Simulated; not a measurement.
# SrF6Cr, PBE: a self-consistent calculation at fixed positions

Program: an electronic-structure code (development build), plane waves with its own PAW datasets. The cell is a known structure type with other elements put in, then strained and with its atoms displaced. It was generated, and needn't be a real material.

## Input

Lengths are in Å, energies in eV and positions fractional. Keys for the starting density, mixing and convergence are left out.

```yaml
crystal:
  lattice:
    - [3.714033, 2.162875, 2.456689]
    - [-3.631104, 2.164802, 2.327253]
    - [0.043134, -4.188337, 2.26807]
  atoms:
    - { symbol: Sr, position: [0.497893, 0.499981, 0.492696] }
    - { symbol: F, position: [0.257029, 0.895282, 0.255337] }
    - { symbol: F, position: [0.259564, 0.256194, 0.898634] }
    - { symbol: F, position: [0.894677, 0.262712, 0.259095] }
    - { symbol: F, position: [0.736287, 0.098879, 0.741283] }
    - { symbol: F, position: [0.115585, 0.736258, 0.735538] }
    - { symbol: F, position: [0.74224, 0.748239, 0.112679] }
    - { symbol: Cr, position: [0.998659, 0.991671, 0.99475] }
kpoints:
  mp_grid: { grid: [4, 4, 4], shift: [0.5, 0.0, 0.0] }
magnetization:
  spin_polarized: false
scf:
  occupations: { method: fermi_dirac }
  lower_state_search: "off"
hamiltonian:
  pseudopotentials: { kind: paw }
  xc: pbe
basis:
  ecutwfc: 420
```

## Result

- Free energy: -11778.6142 eV per cell, -1472.3268 eV per atom (its zero depends on the PAW datasets)
- Energy extrapolated to zero smearing: -11778.4369 eV per cell
- Valence electrons: 66
- k-points at the start of the run: 32
- Spin: not polarised

Electrons near each atom are the smooth valence density's integral over a sphere (radii in Å: Sr 1.40, F 0.96, Cr 1.40). The spheres may overlap, only waves up to 11 Å⁻¹ are summed, and the values aren't ionic charges.

| Atom | Electrons |
|---|---|
| Sr 1 | 7.87 |
| F 2 | 6.72 |
| F 3 | 6.70 |
| F 4 | 6.71 |
| F 5 | 6.71 |
| F 6 | 6.72 |
| F 7 | 6.71 |
| Cr 8 | 15.29 |

Long-wave Fourier components of the smooth valence density, as its integral over the cell times exp(-iG·r), in electrons:

| h k l | d, Å | Re | Im |
|---|---|---|---|
| 1 0 0 | 4.840 | 12.9 | -0.33 |
| 0 1 0 | 4.695 | 13.4 | 0.75 |
| 0 0 1 | 4.627 | 13.0 | -0.33 |
| 1 -1 0 | 3.671 | 11.6 | 0.02 |
| 0 1 -1 | 3.669 | 12.5 | -0.46 |
| 1 0 -1 | 3.664 | 11.4 | -0.14 |
| 1 1 0 | 3.133 | 15.5 | 0.90 |
| 1 0 1 | 3.096 | 15.9 | -0.06 |
| 0 1 1 | 3.017 | 15.7 | 0.63 |
| 1 1 -1 | 2.938 | 13.7 | 0.15 |
| 1 -1 1 | 2.910 | 13.4 | -0.85 |
| 1 -1 -1 | 2.842 | 13.9 | 0.11 |
| 2 0 0 | 2.420 | -5.86 | -0.18 |
| 1 1 1 | 2.348 | -19.4 | 0.64 |

This state isn't known to be the ground state.
